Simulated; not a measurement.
# Fe2Sb2, r2SCAN: a self-consistent calculation at fixed positions

Program: an electronic-structure code (development build), plane waves with its own PAW datasets. The cell is a known structure type with other elements put in, at an estimated volume. It was generated, and needn't be a real material.

## Input

Lengths are in Å, energies in eV and positions fractional. Keys for the starting density, mixing and convergence are left out.

```yaml
crystal:
  lattice:
    - [5.49075829, 2.74537915, 2.74537915]
    - [2.74537915, 5.49075829, 2.74537915]
    - [2.74537915, 2.74537915, 5.49075829]
  atoms:
    - { symbol: Fe, position: [0.0, 0.0, 0.0], spin: 5.0 }
    - { symbol: Fe, position: [0.5, 0.5, 0.5], spin: 5.0 }
    - { symbol: Sb, position: [0.25, 0.25, 0.25] }
    - { symbol: Sb, position: [0.75, 0.75, 0.75] }
kpoints:
  mp_grid: { grid: [5, 5, 5], shift: [0.5, 0.5, 0.5] }
magnetization:
  spin_polarized: true
scf:
  occupations: { method: fermi_dirac, width: 0.0257 }
hamiltonian:
  pseudopotentials: { kind: paw }
  xc: r2scan
basis:
  ecutwfc: 500
```

## Result

- Free energy: -21968.2478 eV per cell, -5492.0619 eV per atom (its zero depends on the PAW datasets)
- Energy extrapolated to zero smearing: -21968.2458 eV per cell
- Valence electrons: 62
- k-points at the start of the run: 63 (the crystal's symmetry wasn't imposed)
- Spin: collinear
- Total spin moment of the cell: about 6.1 μB

Electrons near each atom are the smooth valence density's integral over a sphere (radii in Å: Fe 1.40, Sb 1.40). The spheres may overlap, only waves up to 11 Å⁻¹ are summed, and the values aren't ionic charges. The spin moments are the program's own, from other spheres that don't overlap.

| Atom | Electrons | Spin moment, μB |
|---|---|---|
| Fe 1 | 15.31 | 3.09 |
| Fe 2 | 15.31 | 3.08 |
| Sb 3 | 13.21 | -0.06 |
| Sb 4 | 13.21 | -0.06 |

Long-wave Fourier components of the smooth valence density, as its integral over the cell times exp(-iG·r), in electrons:

| h k l | d, Å | Re | Im |
|---|---|---|---|
| 0 0 1 | 3.311 | -0.03 | 0.00 |
| 0 1 0 | 3.311 | 0.06 | 0.00 |
| 1 0 0 | 3.311 | -0.03 | 0.00 |
| 2 2 2 | 3.170 | 4.86 | 0.00 |
| 1 0 1 | 3.170 | 4.85 | 0.00 |
| 1 1 0 | 3.170 | 4.87 | 0.00 |
| 0 1 1 | 3.170 | 4.87 | 0.00 |
| 1 1 2 | 2.745 | 37.9 | 0.00 |
| 1 2 1 | 2.745 | 37.9 | 0.00 |
| 2 1 1 | 2.745 | 37.9 | 0.00 |
| 2 1 2 | 2.519 | 0.04 | 0.00 |
| 2 2 1 | 2.519 | -0.04 | 0.00 |
| 1 2 2 | 2.519 | -0.04 | 0.00 |
| 2 2 3 | 2.113 | -0.05 | 0.00 |

This state isn't known to be the ground state.
